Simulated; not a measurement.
# Lu2Si4C4, BLYP with spin-orbit coupling: a self-consistent calculation at fixed positions

Program: an electronic-structure code (development build), plane waves with its own PAW datasets. The cell is a known structure type with other elements put in, then strained and with its atoms displaced. It was generated, and needn't be a real material.

## Input

Lengths are in Å, energies in eV and positions fractional. Keys for the starting density, mixing and convergence are left out.

```yaml
crystal:
  lattice:
    - [5.79017, 0.113596, -0.010015]
    - [0.113596, 6.005395, 0.015857]
    - [-0.006488, 0.010273, 3.743236]
  atoms:
    - { symbol: Lu, position: [0.978035, 0.004475, 0.958559] }
    - { symbol: Lu, position: [0.514293, 0.510646, 0.008383] }
    - { symbol: Si, position: [0.3482, 0.878769, 0.493879] }
    - { symbol: Si, position: [0.159484, 0.365728, 0.509494] }
    - { symbol: Si, position: [0.630254, 0.125334, 0.513525] }
    - { symbol: Si, position: [0.879418, 0.644336, 0.461331] }
    - { symbol: C, position: [0.151974, 0.664187, 0.529371] }
    - { symbol: C, position: [0.36344, 0.189198, 0.497038] }
    - { symbol: C, position: [0.840206, 0.331574, 0.505172] }
    - { symbol: C, position: [0.649029, 0.844136, 0.551441] }
kpoints:
  mp_grid: { grid: [3, 3, 5], shift: [0.5, 0.0, 0.5] }
magnetization:
  noncollinear: true
  spin_orbit: true
scf:
  occupations: { method: fermi_dirac }
hamiltonian:
  pseudopotentials: { kind: paw_fr }
  xc: blyp
basis:
  ecutwfc: 420
```

## Result

- Free energy: -33103.2541 eV per cell, -3310.3254 eV per atom (its zero depends on the PAW datasets)
- Energy extrapolated to zero smearing: -33103.1909 eV per cell
- Valence electrons: 82
- k-points at the start of the run: 23
- Spin: spinor wavefunctions, with every site's spin moment under 0.01 μB

Electrons near each atom are the smooth valence density's integral over a sphere (radii in Å: Lu 1.40, Si 1.40, C 1.06). The spheres may overlap, only waves up to 11 Å⁻¹ are summed, and the values aren't ionic charges.

| Atom | Electrons |
|---|---|
| Lu 1 | 23.04 |
| Lu 2 | 22.93 |
| Si 3 | 4.87 |
| Si 4 | 5.24 |
| Si 5 | 5.66 |
| Si 6 | 5.10 |
| C 7 | 4.44 |
| C 8 | 4.62 |
| C 9 | 4.14 |
| C 10 | 4.37 |

Long-wave Fourier components of the smooth valence density, as its integral over the cell times exp(-iG·r), in electrons:

| h k l | d, Å | Re | Im |
|---|---|---|---|
| 0 1 0 | 6.002 | 0.26 | 0.54 |
| 1 0 0 | 5.787 | -0.57 | 4.61 |
| 1 1 0 | 4.248 | 32.8 | 0.80 |
| 1 -1 0 | 4.088 | 32.5 | 2.46 |
| 0 0 1 | 3.743 | 19.4 | 5.21 |
| 0 1 1 | 3.184 | -0.91 | 7.10 |
| 0 1 -1 | 3.168 | -0.14 | -4.64 |
| 1 0 -1 | 3.148 | 0.46 | -0.88 |
| 1 0 1 | 3.138 | -1.05 | 9.26 |
| 0 2 0 | 3.001 | 28.5 | -2.76 |
| 2 0 0 | 2.893 | 29.0 | 1.64 |
| 1 1 1 | 2.810 | 35.1 | 1.16 |
| 1 1 -1 | 2.807 | 37.1 | -5.00 |
| 1 -1 -1 | 2.769 | 37.8 | -0.54 |

This state isn't known to be the ground state.
